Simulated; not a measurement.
# PtK2Cl6, PBEsol: a self-consistent calculation at fixed positions

Program: an electronic-structure code (development build), plane waves with its own PAW datasets. The cell matches entry 2105522 of the Crystallography Open Database, at 1.030 times its volume per atom.

## Input

Lengths are in Å, energies in eV and positions fractional. Keys for the starting density, mixing and convergence are left out.

```yaml
crystal:
  lattice:
    - [0.0, 4.880934, 4.880934]
    - [4.880934, 0.0, 4.880934]
    - [4.880934, 4.880934, 0.0]
  atoms:
    - { symbol: Pt, position: [0.0, 0.0, 0.0] }
    - { symbol: K, position: [0.25, 0.25, 0.25] }
    - { symbol: K, position: [0.75, 0.75, 0.75] }
    - { symbol: Cl, position: [0.7604, 0.2396, 0.2396] }
    - { symbol: Cl, position: [0.2396, 0.7604, 0.2396] }
    - { symbol: Cl, position: [0.2396, 0.7604, 0.7604] }
    - { symbol: Cl, position: [0.7604, 0.2396, 0.7604] }
    - { symbol: Cl, position: [0.2396, 0.2396, 0.7604] }
    - { symbol: Cl, position: [0.7604, 0.7604, 0.2396] }
kpoints:
  mp_grid: { grid: [3, 3, 3], shift: [0.0, 0.0, 0.0] }
magnetization:
  spin_polarized: false
scf:
  occupations: { method: methfessel_paxton, width: 0.0959 }
  lower_state_search: "off"
hamiltonian:
  pseudopotentials: { kind: paw }
  xc: pbesol
basis:
  ecutwfc: 420
```

## Result

- Free energy: -21791.7552 eV per cell, -2421.3061 eV per atom (its zero depends on the PAW datasets)
- Energy extrapolated to zero smearing: -21791.7552 eV per cell
- Valence electrons: 78
- k-points at the start of the run: 4
- Spin: not polarised

Electrons near each atom are the smooth valence density's integral over a sphere (radii in Å: Pt 1.40, K 1.40, Cl 1.28). The spheres may overlap, only waves up to 11 Å⁻¹ are summed, and the values aren't ionic charges.

| Atom | Electrons |
|---|---|
| Pt 1 | 17.15 |
| K 2 | 7.79 |
| K 3 | 7.79 |
| Cl 4 | 6.21 |
| Cl 5 | 6.21 |
| Cl 6 | 6.21 |
| Cl 7 | 6.21 |
| Cl 8 | 6.21 |
| Cl 9 | 6.21 |

Long-wave Fourier components of the smooth valence density, as its integral over the cell times exp(-iG·r), in electrons:

| h k l | d, Å | Re | Im |
|---|---|---|---|
| 0 1 0 | 5.636 | 17.5 | 0.00 |
| 1 0 0 | 5.636 | 17.5 | 0.00 |
| 1 1 1 | 5.636 | 17.5 | 0.00 |
| 0 0 1 | 5.636 | 17.5 | 0.00 |
| 0 1 1 | 4.881 | 11.5 | 0.00 |
| 1 0 1 | 4.881 | 11.5 | 0.00 |
| 1 1 0 | 4.881 | 11.5 | 0.00 |
| 1 1 2 | 3.451 | 14.9 | 0.00 |
| 1 -1 0 | 3.451 | 14.9 | 0.00 |
| 1 2 1 | 3.451 | 14.9 | 0.00 |
| 2 1 1 | 3.451 | 14.9 | 0.00 |
| 0 1 -1 | 3.451 | 14.9 | 0.00 |
| 1 0 -1 | 3.451 | 14.9 | 0.00 |
| 0 1 2 | 2.943 | 10.1 | 0.00 |

This state isn't known to be the ground state.
